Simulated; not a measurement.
# Pd6Pb3IrAs2, PBE +U: a self-consistent calculation at fixed positions

Program: an electronic-structure code (development build), plane waves with its own PAW datasets. The cell is a crystal's, with a point defect. It was generated, and needn't be a real material.

## Input

Lengths are in Å, energies in eV and positions fractional. Keys for the starting density, mixing and convergence are left out.

```yaml
crystal:
  lattice:
    - [5.895495, 3.413541, 0.002544]
    - [5.890832, -3.405482, 0.000946]
    - [-0.00171, -0.001353, -5.771558]
  atoms:
    - { symbol: Pd, position: [0.956714, 0.046248, 0.97899] }
    - { symbol: Pd, position: [0.044305, 0.95617, 0.483857] }
    - { symbol: Pb, position: [0.658657, 0.98129, 0.696054] }
    - { symbol: Pb, position: [0.342247, 0.017902, 0.186702] }
    - { symbol: Pb, position: [0.011297, 0.343587, 0.698446] }
    - { symbol: Ir, position: [0.986817, 0.652811, 0.194099] }
    - { symbol: As, position: [0.282003, 0.713881, 0.80882] }
    - { symbol: As, position: [0.715874, 0.296955, 0.297962] }
    - { symbol: Pd, position: [0.41503, 0.334734, 0.00241] }
    - { symbol: Pd, position: [0.577307, 0.665439, 0.500009] }
    - { symbol: Pd, position: [0.666243, 0.584145, 0.001165] }
    - { symbol: Pd, position: [0.330102, 0.434229, 0.491193] }
kpoints:
  mp_grid: { grid: [3, 3, 3], shift: [0.0, 0.5, 0.0] }
magnetization:
  spin_polarized: false
scf:
  occupations: { method: cold, width: 0.1782 }
  lower_state_search: "off"
hamiltonian:
  pseudopotentials: { kind: paw }
  xc: pbe
  hubbard:
    projectors: all-electron-ortho-atomic
    sites:
      - { species: Ir, l: d, u_eff: 1.5 }
      - { species: Pd, l: d, u_eff: 2.02 }
basis:
  ecutwfc: 420
```

## Result

- Free energy: -99199.7599 eV per cell, -8266.6467 eV per atom (its zero depends on the PAW datasets)
- Energy extrapolated to zero smearing: -99199.7661 eV per cell
- Valence electrons: 197
- k-points at the start of the run: 14
- Spin: not polarised

Electrons near each atom are the smooth valence density's integral over a sphere (radii in Å: Pd 1.40, Pb 1.40, Ir 1.40, As 1.40). The spheres may overlap, only waves up to 11 Å⁻¹ are summed, and the values aren't ionic charges.

| Atom | Electrons |
|---|---|
| Pd 1 | 17.49 |
| Pd 2 | 17.45 |
| Pb 3 | 12.03 |
| Pb 4 | 12.07 |
| Pb 5 | 12.05 |
| Ir 6 | 15.66 |
| As 7 | 14.22 |
| As 8 | 14.24 |
| Pd 9 | 17.42 |
| Pd 10 | 17.44 |
| Pd 11 | 17.44 |
| Pd 12 | 17.40 |

Eigenvalues of the Hubbard occupation matrices (for one spin):

- Pd 1 4d: 0.87 0.92 0.95 0.97 0.98
- Pd 2 4d: 0.87 0.92 0.95 0.97 0.98
- Ir 6 5d: 0.72 0.79 0.82 0.88 0.91
- Pd 9 4d: 0.90 0.91 0.95 0.96 0.97
- Pd 10 4d: 0.90 0.92 0.94 0.96 0.97
- Pd 11 4d: 0.89 0.92 0.95 0.96 0.98
- Pd 12 4d: 0.90 0.92 0.95 0.96 0.97

Long-wave Fourier components of the smooth valence density, as its integral over the cell times exp(-iG·r), in electrons:

| h k l | d, Å | Re | Im |
|---|---|---|---|
| 1 0 0 | 5.906 | -4.70 | -0.55 |
| 0 1 0 | 5.899 | -12.7 | 4.14 |
| 1 1 0 | 5.893 | 29.2 | 1.08 |
| 0 0 1 | 5.772 | 2.81 | -3.68 |
| 1 0 -1 | 4.129 | -5.79 | 7.12 |
| 1 0 1 | 4.126 | 7.56 | 4.04 |
| 0 1 1 | 4.126 | -5.30 | -2.56 |
| 0 1 -1 | 4.125 | 6.09 | -10.6 |
| 1 1 -1 | 4.125 | -4.75 | -1.34 |
| 1 1 1 | 4.122 | -0.27 | 2.68 |
| 1 -1 0 | 3.409 | 28.5 | -0.95 |
| 2 1 0 | 3.406 | 36.5 | 1.25 |
| 1 2 0 | 3.402 | 32.4 | -3.47 |
| 2 0 0 | 2.953 | 12.8 | 0.53 |

This state isn't known to be the ground state.
